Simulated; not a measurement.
# TbO2, PBE +U with spin-orbit coupling: a self-consistent calculation at fixed positions

Program: an electronic-structure code (development build), plane waves with its own PAW datasets. The cell is a known structure type with other elements put in, at an estimated volume. It was generated, and needn't be a real material.

## Input

Lengths are in Å, energies in eV and positions fractional. Keys for the starting density, mixing and convergence are left out.

```yaml
crystal:
  lattice:
    - [0.0, 2.53439427, 2.53439427]
    - [2.53439427, 0.0, 2.53439427]
    - [2.53439427, 2.53439427, 0.0]
  atoms:
    - { symbol: Tb, position: [0.0, 0.0, 0.0] }
    - { symbol: O, position: [0.25, 0.25, 0.25] }
    - { symbol: O, position: [0.75, 0.75, 0.75] }
kpoints:
  mp_grid: { grid: [6, 6, 6], shift: [0.0, 0.0, 0.0] }
magnetization:
  noncollinear: true
  spin_orbit: true
scf:
  occupations: { method: fermi_dirac }
hamiltonian:
  pseudopotentials: { kind: paw_fr }
  xc: pbe
  hubbard:
    projectors: all-electron-ortho-atomic
    sites: [{ species: Tb, l: f, u_eff: 6.65 }]
    double_counting: amf
basis:
  ecutwfc: 420
```

## Result

- Free energy: -11097.3432 eV per cell, -3699.1144 eV per atom (its zero depends on the PAW datasets)
- Energy extrapolated to zero smearing: -11097.2844 eV per cell
- Valence electrons: 31
- k-points at the start of the run: 112 (the crystal's symmetry wasn't imposed)
- Spin: spinor wavefunctions, with every site's spin moment under 0.01 μB

Electrons near each atom are the smooth valence density's integral over a sphere (radii in Å: Tb 1.40, O 0.95). The spheres may overlap, only waves up to 11 Å⁻¹ are summed, and the values aren't ionic charges.

| Atom | Electrons |
|---|---|
| Tb 1 | 17.35 |
| O 2 | 5.75 |
| O 3 | 5.75 |

Eigenvalues of the Hubbard occupation matrices (spin and orbital together):

- Tb 1 4f: 0.01 0.01 0.01 0.01 0.04 0.04 0.97 0.97 0.99 0.99 0.99 0.99 1.00 1.00

Long-wave Fourier components of the smooth valence density, as its integral over the cell times exp(-iG·r), in electrons:

| h k l | d, Å | Re | Im |
|---|---|---|---|
| 0 0 1 | 2.926 | 11.4 | 0.00 |
| 0 1 0 | 2.926 | 11.4 | 0.00 |
| 1 0 0 | 2.926 | 11.4 | 0.00 |
| 1 1 1 | 2.926 | 11.4 | 0.00 |
| 0 1 1 | 2.534 | 2.01 | 0.00 |
| 1 0 1 | 2.534 | 2.01 | 0.00 |
| 1 1 0 | 2.534 | 2.01 | 0.00 |
| 0 1 -1 | 1.792 | 11.6 | 0.00 |
| 1 0 -1 | 1.792 | 11.6 | 0.00 |
| 1 1 2 | 1.792 | 11.6 | 0.00 |
| 1 2 1 | 1.792 | 11.5 | 0.00 |
| 1 -1 0 | 1.792 | 11.5 | 0.00 |
| 2 1 1 | 1.792 | 11.5 | 0.00 |
| 0 1 2 | 1.528 | 4.75 | 0.00 |

A later search on this cell and these settings reached a lower state, so the state above isn't the ground state. An open f shell has many self-consistent states, and a run often ends in a higher one.
